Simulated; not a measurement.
# CdSnCa2S4, r2SCAN: a self-consistent calculation at fixed positions

Program: an electronic-structure code (development build), plane waves with its own PAW datasets. The cell is a known structure type with other elements put in, at an estimated volume. It was generated, and needn't be a real material.

## Input

Lengths are in Å, energies in eV and positions fractional. Keys for the starting density, mixing and convergence are left out.

```yaml
crystal:
  lattice:
    - [4.768776, 4.84019, 0.0]
    - [4.768776, -4.84019, 0.0]
    - [4.776072, 0.0, -4.804504]
  atoms:
    - { symbol: Cd, position: [0.0054, 0.9946, 0.5] }
    - { symbol: Sn, position: [0.25505, 0.74495, 0.0] }
    - { symbol: Ca, position: [0.7966, 0.2034, 0.0] }
    - { symbol: Ca, position: [0.5373, 0.4627, 0.5] }
    - { symbol: S, position: [0.6156, 0.8502, 0.9741] }
    - { symbol: S, position: [0.1498, 0.3844, 0.0259] }
    - { symbol: S, position: [0.3335, 0.0803, 0.5618] }
    - { symbol: S, position: [0.9197, 0.6665, 0.4382] }
kpoints:
  mp_grid: { grid: [3, 3, 4], shift: [0.5, 0.5, 0.0] }
magnetization:
  spin_polarized: false
scf:
  occupations: { method: fermi_dirac, width: 0.1119 }
  lower_state_search: "off"
hamiltonian:
  pseudopotentials: { kind: paw }
  xc: r2scan
basis:
  ecutwfc: 500
```

## Result

- Free energy: -21581.5477 eV per cell, -2697.6935 eV per atom (its zero depends on the PAW datasets)
- Energy extrapolated to zero smearing: -21581.5212 eV per cell
- Valence electrons: 78
- k-points at the start of the run: 14
- Spin: not polarised

Electrons near each atom are the smooth valence density's integral over a sphere (radii in Å: Cd 1.40, Sn 1.40, Ca 1.40, S 1.32). The spheres may overlap, only waves up to 11 Å⁻¹ are summed, and the values aren't ionic charges.

| Atom | Electrons |
|---|---|
| Cd 1 | 18.68 |
| Sn 2 | 12.45 |
| Ca 3 | 8.31 |
| Ca 4 | 8.40 |
| S 5 | 5.40 |
| S 6 | 5.40 |
| S 7 | 5.41 |
| S 8 | 5.41 |

Long-wave Fourier components of the smooth valence density, as its integral over the cell times exp(-iG·r), in electrons:

| h k l | d, Å | Re | Im |
|---|---|---|---|
| 0 1 1 | 5.550 | -8.92 | 7.74 |
| 1 0 1 | 5.550 | -8.92 | -7.74 |
| 0 1 0 | 5.545 | 12.7 | 5.24 |
| 1 0 0 | 5.545 | 12.7 | -5.24 |
| 1 -1 0 | 4.840 | 7.09 | 0.24 |
| 0 0 1 | 4.804 | -5.28 | 0.00 |
| 1 1 1 | 4.769 | -5.32 | 0.00 |
| 1 -1 1 | 3.410 | -33.3 | 20.3 |
| 1 -1 -1 | 3.410 | -33.3 | 20.3 |
| 0 2 1 | 3.397 | -34.6 | 4.83 |
| 2 0 1 | 3.397 | -34.6 | -4.83 |
| 1 1 2 | 3.387 | 23.7 | 0.00 |
| 1 1 0 | 3.382 | 23.6 | 0.00 |
| 1 -2 -1 | 2.913 | -12.0 | 0.65 |

This state isn't known to be the ground state.
